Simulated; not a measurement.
# Cl2CuNa, a composed functional: a self-consistent calculation at fixed positions

Program: an electronic-structure code (development build), plane waves with its own PAW datasets. The cell is a known structure type with other elements put in, at an estimated volume. It was generated, and needn't be a real material.

## Input

Lengths are in Å, energies in eV and positions fractional. Keys for the starting density, mixing and convergence are left out.

```yaml
crystal:
  lattice:
    - [0.0, 3.53175933, 0.0]
    - [3.29095676, -1.76587916, 0.0]
    - [-0.87348019, 1.76587916, -6.46583551]
  atoms:
    - { symbol: Cl, position: [0.278, 0.761, 0.205] }
    - { symbol: Cl, position: [0.722, 0.239, 0.795] }
    - { symbol: Cu, position: [0.0, 0.0, 0.0], spin: 1.0 }
    - { symbol: Na, position: [0.5, 0.5, 0.5] }
kpoints:
  mp_grid: { grid: [4, 3, 2], shift: [0, 0, 0] }
magnetization:
  spin_polarized: true
scf:
  occupations: { method: methfessel_paxton, width: 0.0909 }
hamiltonian:
  pseudopotentials: { kind: paw }
  xc:
    exchange: pbe
    correlation: pbe
    exx: { coeff: 0.254, omega: 0.132 }
basis:
  ecutwfc: 420
```

## Result

The hybrid ran on the mesh above. Its free energy and density were then corrected to a 6×6×3 mesh, by adding the change that a PBE run showed between the two meshes.

- Free energy: -10275.5288 eV per cell, -2568.8822 eV per atom (its zero depends on the PAW datasets)
- Valence electrons: 42
- k-points at the start of the run: 14
- Spin: collinear, with every site's spin moment under 0.01 μB

Electrons near each atom are the smooth valence density's integral over a sphere (radii in Å: Cl 1.28, Cu 1.40, Na 1.40). The spheres may overlap, only waves up to 11 Å⁻¹ are summed, and the values aren't ionic charges.

| Atom | Electrons |
|---|---|
| Cl 1 | 6.31 |
| Cl 2 | 6.31 |
| Cu 3 | 18.46 |
| Na 4 | 8.23 |

Long-wave Fourier components of the smooth valence density, as its integral over the cell times exp(-iG·r), in electrons:

| h k l | d, Å | Re | Im |
|---|---|---|---|
| 0 0 1 | 6.466 | 13.0 | 0.00 |
| 0 1 0 | 3.261 | 8.85 | 0.00 |
| 0 0 2 | 3.233 | 15.2 | 0.00 |
| 0 1 -1 | 3.083 | 14.6 | 0.00 |
| 1 0 0 | 3.064 | 6.82 | 0.00 |
| 1 -1 1 | 3.064 | 6.82 | 0.00 |
| 1 -1 0 | 2.977 | 14.3 | 0.00 |
| 1 0 1 | 2.977 | 14.3 | 0.00 |
| 0 1 1 | 2.767 | 26.7 | 0.00 |
| 1 0 -1 | 2.600 | 25.0 | 0.00 |
| 1 -1 2 | 2.600 | 25.0 | 0.00 |
| 0 1 -2 | 2.467 | 4.31 | 0.00 |
| 1 -1 -1 | 2.447 | 5.38 | 0.00 |
| 1 0 2 | 2.447 | 5.38 | 0.00 |

This state isn't known to be the ground state.
